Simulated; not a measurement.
# Si2SrPdIr, RPBE +U with spin-orbit coupling: a self-consistent calculation at fixed positions

Program: an electronic-structure code (development build), plane waves with its own PAW datasets. The cell is a crystal's, with a point defect. It was generated, and needn't be a real material.

## Input

Lengths are in Å, energies in eV and positions fractional. Keys for the starting density, mixing and convergence are left out.

```yaml
crystal:
  lattice:
    - [-0.001322, 4.255685, 0.010714]
    - [4.254634, -0.001322, 0.016751]
    - [2.107465, 2.114906, -4.853682]
  atoms:
    - { symbol: Si, position: [0.42119, 0.426133, 0.286394] }
    - { symbol: Si, position: [0.579459, 0.594792, 0.827455] }
    - { symbol: Sr, position: [0.978114, 0.087137, 0.961452] }
    - { symbol: Pd, position: [0.743629, 0.223699, 0.553493], spin: 1, spin_axis: [0.36983, 0.37114, -0.85175] }
    - { symbol: Ir, position: [0.299814, 0.810332, 0.48158], spin: 1, spin_axis: [0.36983, 0.37114, -0.85175] }
kpoints:
  mp_grid: { grid: [5, 5, 4], shift: [0.0, 0.0, 0.5] }
magnetization:
  noncollinear: true
  spin_orbit: true
scf:
  occupations: { method: gaussian, width: 0.0516 }
hamiltonian:
  pseudopotentials: { kind: paw_fr }
  xc: rpbe
  hubbard:
    projectors: all-electron-ortho-atomic
    sites: [{ species: Ir, l: d, u_eff: 1.35 }]
basis:
  ecutwfc: 420
```

## Result

- Free energy: -23793.3029 eV per cell, -4758.6606 eV per atom (its zero depends on the PAW datasets)
- Energy extrapolated to zero smearing: -23793.3005 eV per cell
- Valence electrons: 53
- k-points at the start of the run: 100
- Spin: spinor wavefunctions, with every site's spin moment under 0.01 μB

Electrons near each atom are the smooth valence density's integral over a sphere (radii in Å: Si 1.40, Sr 1.40, Pd 1.40, Ir 1.40). The spheres may overlap, only waves up to 11 Å⁻¹ are summed, and the values aren't ionic charges.

| Atom | Electrons |
|---|---|
| Si 1 | 4.04 |
| Si 2 | 3.59 |
| Sr 3 | 8.26 |
| Pd 4 | 17.52 |
| Ir 5 | 16.14 |

Eigenvalues of the Hubbard occupation matrices (spin and orbital together):

- Ir 5 5d: 0.74 0.74 0.80 0.80 0.83 0.83 0.88 0.88 0.91 0.91

Long-wave Fourier components of the smooth valence density, as its integral over the cell times exp(-iG·r), in electrons:

| h k l | d, Å | Re | Im |
|---|---|---|---|
| 0 0 1 | 4.867 | -20.4 | 4.86 |
| 0 1 0 | 3.910 | 8.79 | -5.09 |
| 1 0 0 | 3.906 | -1.69 | 2.91 |
| 1 0 1 | 3.892 | 1.95 | 1.95 |
| 0 1 1 | 3.887 | 2.87 | 0.76 |
| 1 -1 0 | 3.010 | -15.8 | 3.89 |
| 1 1 1 | 3.008 | -13.6 | 5.37 |
| 0 1 -1 | 2.590 | -5.84 | -1.06 |
| 1 0 -1 | 2.587 | 11.4 | -2.08 |
| 1 0 2 | 2.574 | 9.01 | 1.48 |
| 0 1 2 | 2.570 | 0.58 | -1.37 |
| 1 1 0 | 2.569 | 20.4 | -4.78 |
| 1 -1 1 | 2.562 | 19.6 | -0.11 |
| 1 -1 -1 | 2.558 | 21.7 | 3.37 |

This state isn't known to be the ground state.
